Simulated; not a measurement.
# Sr2CoBrO2, a composed functional: a self-consistent calculation at fixed positions

Program: an electronic-structure code (development build), plane waves with its own PAW datasets. The cell is a known structure type with other elements put in, at an estimated volume. It was generated, and needn't be a real material.

## Input

Lengths are in Å, energies in eV and positions fractional. Keys for the starting density, mixing and convergence are left out.

```yaml
crystal:
  lattice:
    - [1.975979, 3.422492, 0.0]
    - [-1.975979, 3.422492, 0.0]
    - [-1.975979, 1.140828, 9.334644]
  atoms:
    - { symbol: Sr, position: [0.7467, 0.5066, 0.2401] }
    - { symbol: Sr, position: [0.2533, 0.4934, 0.7599] }
    - { symbol: Co, position: [0.5, 0.0, 0.5], spin: 3.0 }
    - { symbol: Br, position: [0.0, 0.0, 0.0] }
    - { symbol: O, position: [0.436, 0.128, 0.308] }
    - { symbol: O, position: [0.564, 0.872, 0.692] }
kpoints:
  mp_grid: { grid: [3, 3, 1], shift: [0, 0, 0] }
magnetization:
  spin_polarized: true
scf:
  occupations: { method: fermi_dirac, width: 0.0373 }
hamiltonian:
  pseudopotentials: { kind: paw }
  xc: { exchange: pbe, correlation: pbe, exx: { coeff: 0.228 } }
basis:
  ecutwfc: 420
```

## Result

The hybrid ran on the mesh above. Its free energy and density were then corrected to a 5×5×2 mesh, by adding the change that a PBE run showed between the two meshes.

- Free energy: -16144.7783 eV per cell, -2690.7964 eV per atom (its zero depends on the PAW datasets)
- Valence electrons: 56
- k-points at the start of the run: 4
- Spin: collinear
- Total spin moment of the cell: about 2.0 μB

Electrons near each atom are the smooth valence density's integral over a sphere (radii in Å: Sr 1.40, Co 1.39, Br 1.40, O 0.95). The spheres may overlap, only waves up to 11 Å⁻¹ are summed, and the values aren't ionic charges. The spin moments are the program's own, from other spheres that don't overlap.

| Atom | Electrons | Spin moment, μB |
|---|---|---|
| Sr 1 | 8.14 | 0.00 |
| Sr 2 | 8.14 | 0.00 |
| Co 3 | 17.07 | 1.81 |
| Br 4 | 6.19 | 0.00 |
| O 5 | 5.77 | 0.05 |
| O 6 | 5.77 | 0.05 |

Long-wave Fourier components of the smooth valence density, as its integral over the cell times exp(-iG·r), in electrons:

| h k l | d, Å | Re | Im |
|---|---|---|---|
| 0 0 1 | 9.335 | -13.1 | 0.00 |
| 0 0 2 | 4.667 | -2.14 | 0.00 |
| 1 1 0 | 3.397 | -19.0 | 0.00 |
| 0 1 1 | 3.397 | -19.0 | 0.00 |
| 1 0 0 | 3.397 | -19.0 | 0.00 |
| 1 0 -1 | 3.325 | 12.9 | 0.00 |
| 1 1 1 | 3.325 | 12.9 | 0.00 |
| 0 1 0 | 3.325 | 12.9 | 0.00 |
| 0 0 3 | 3.111 | -3.26 | 0.00 |
| 0 1 2 | 3.075 | 24.9 | 0.00 |
| 1 0 1 | 3.075 | 24.9 | 0.00 |
| 1 1 -1 | 3.075 | 24.9 | 0.00 |
| 1 1 2 | 2.920 | -6.62 | 0.00 |
| 0 1 -1 | 2.920 | -6.62 | 0.00 |

This state isn't known to be the ground state.
